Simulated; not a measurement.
# EuAg4Ge2, PBE: a self-consistent calculation at fixed positions

Program: an electronic-structure code (development build), plane waves with its own PAW datasets. The cell is a known structure type with other elements put in, then strained and with its atoms displaced. It was generated, and needn't be a real material.

## Input

Lengths are in Å, energies in eV and positions fractional. Keys for the starting density, mixing and convergence are left out.

```yaml
crystal:
  lattice:
    - [2.32871, 4.016818, 0.046105]
    - [-2.316043, 4.009505, 0.051604]
    - [-0.013802, -2.577163, 7.929468]
  atoms:
    - { symbol: Eu, position: [0.994562, 0.031273, 0.983091] }
    - { symbol: Ag, position: [0.14083, 0.185301, 0.42719] }
    - { symbol: Ag, position: [0.839043, 0.844592, 0.543395] }
    - { symbol: Ag, position: [0.490093, 0.369807, 0.303581] }
    - { symbol: Ag, position: [0.550353, 0.578895, 0.722489] }
    - { symbol: Ge, position: [0.258306, 0.204452, 0.737177] }
    - { symbol: Ge, position: [0.711027, 0.72265, 0.231102] }
kpoints:
  mp_grid: { grid: [5, 5, 3], shift: [0.0, 0.5, 0.0] }
magnetization:
  spin_polarized: false
scf:
  occupations: { method: fermi_dirac }
  lower_state_search: "off"
hamiltonian:
  pseudopotentials: { kind: paw }
  xc: pbe
basis:
  ecutwfc: 420
```

## Result

- Free energy: -47712.5945 eV per cell, -6816.0849 eV per atom (its zero depends on the PAW datasets)
- Energy extrapolated to zero smearing: -47712.1290 eV per cell
- Valence electrons: 121
- k-points at the start of the run: 38
- Spin: not polarised

Electrons near each atom are the smooth valence density's integral over a sphere (radii in Å: Eu 1.40, Ag 1.40, Ge 1.40). The spheres may overlap, only waves up to 11 Å⁻¹ are summed, and the values aren't ionic charges.

| Atom | Electrons |
|---|---|
| Eu 1 | 14.68 |
| Ag 2 | 18.20 |
| Ag 3 | 18.15 |
| Ag 4 | 18.17 |
| Ag 5 | 18.09 |
| Ge 6 | 12.98 |
| Ge 7 | 12.95 |

Long-wave Fourier components of the smooth valence density, as its integral over the cell times exp(-iG·r), in electrons:

| h k l | d, Å | Re | Im |
|---|---|---|---|
| 0 0 1 | 7.960 | -26.3 | -0.66 |
| 0 0 2 | 3.980 | -14.0 | 6.43 |
| 1 0 0 | 3.976 | -3.15 | 4.88 |
| 0 1 0 | 3.968 | 3.73 | -7.15 |
| 1 1 -1 | 3.941 | 7.95 | -8.49 |
| 1 1 0 | 3.832 | -2.54 | -7.82 |
| 1 0 -1 | 3.803 | -5.14 | -1.10 |
| 0 1 -1 | 3.789 | 7.84 | 0.02 |
| 0 1 1 | 3.354 | -1.45 | 4.87 |
| 1 0 1 | 3.353 | 9.57 | 1.53 |
| 1 1 -2 | 3.293 | -0.14 | 2.92 |
| 1 1 1 | 3.110 | 24.5 | -2.08 |
| 1 0 -2 | 3.063 | 28.6 | -0.89 |
| 0 1 -2 | 3.051 | 10.9 | 0.87 |

This state isn't known to be the ground state.
